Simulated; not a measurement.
# Ru2S4, r2SCAN: a self-consistent calculation at fixed positions

Program: an electronic-structure code (development build), plane waves with its own PAW datasets. The cell is a known structure type with other elements put in, at an estimated volume. It was generated, and needn't be a real material.

## Input

Lengths are in Å, energies in eV and positions fractional. Keys for the starting density, mixing and convergence are left out.

```yaml
crystal:
  lattice:
    - [0.0, 0.0, 5.4585695]
    - [4.51024726, -2.79785509, 2.72928425]
    - [4.51024726, 2.79785509, -2.72928425]
  atoms:
    - { symbol: Ru, position: [0.25, 0.0, 0.0] }
    - { symbol: Ru, position: [0.75, 0.0, 0.0] }
    - { symbol: S, position: [0.21163, 0.91179, 0.33505] }
    - { symbol: S, position: [0.78837, 0.08821, 0.66495] }
    - { symbol: S, position: [0.28837, 0.33505, 0.91179] }
    - { symbol: S, position: [0.71163, 0.66495, 0.08821] }
kpoints:
  mp_grid: { grid: [5, 4, 4], shift: [0.5, 0.5, 0.5] }
magnetization:
  spin_polarized: false
scf:
  occupations: { method: fermi_dirac, width: 0.0438 }
  lower_state_search: "off"
hamiltonian:
  pseudopotentials: { kind: paw }
  xc: r2scan
basis:
  ecutwfc: 500
```

## Result

- Free energy: -15405.1880 eV per cell, -2567.5313 eV per atom (its zero depends on the PAW datasets)
- Energy extrapolated to zero smearing: -15405.1707 eV per cell
- Valence electrons: 56
- k-points at the start of the run: 26
- Spin: not polarised

Electrons near each atom are the smooth valence density's integral over a sphere (radii in Å: Ru 1.40, S 1.32). The spheres may overlap, only waves up to 11 Å⁻¹ are summed, and the values aren't ionic charges.

| Atom | Electrons |
|---|---|
| Ru 1 | 16.05 |
| Ru 2 | 16.05 |
| S 3 | 5.68 |
| S 4 | 5.68 |
| S 5 | 5.68 |
| S 6 | 5.68 |

Long-wave Fourier components of the smooth valence density, as its integral over the cell times exp(-iG·r), in electrons:

| h k l | d, Å | Re | Im |
|---|---|---|---|
| 0 0 1 | 4.755 | 28.5 | 0.00 |
| 0 1 0 | 4.755 | 28.5 | 0.00 |
| 0 1 1 | 4.510 | 25.3 | 0.00 |
| 1 2 0 | 2.953 | 9.72 | 0.00 |
| 1 0 -2 | 2.953 | -9.72 | 0.00 |
| 1 1 1 | 2.953 | -9.72 | 0.00 |
| 1 -1 -1 | 2.953 | 9.72 | 0.00 |
| 0 1 -1 | 2.798 | 10.1 | 0.00 |
| 2 1 -1 | 2.729 | -9.00 | 0.00 |
| 0 1 2 | 2.649 | 15.6 | 0.00 |
| 0 2 1 | 2.649 | 15.6 | 0.00 |
| 1 0 1 | 2.400 | -2.20 | 0.00 |
| 1 -1 0 | 2.400 | 2.20 | 0.00 |
| 1 1 -2 | 2.400 | -2.21 | 0.00 |

This state isn't known to be the ground state.
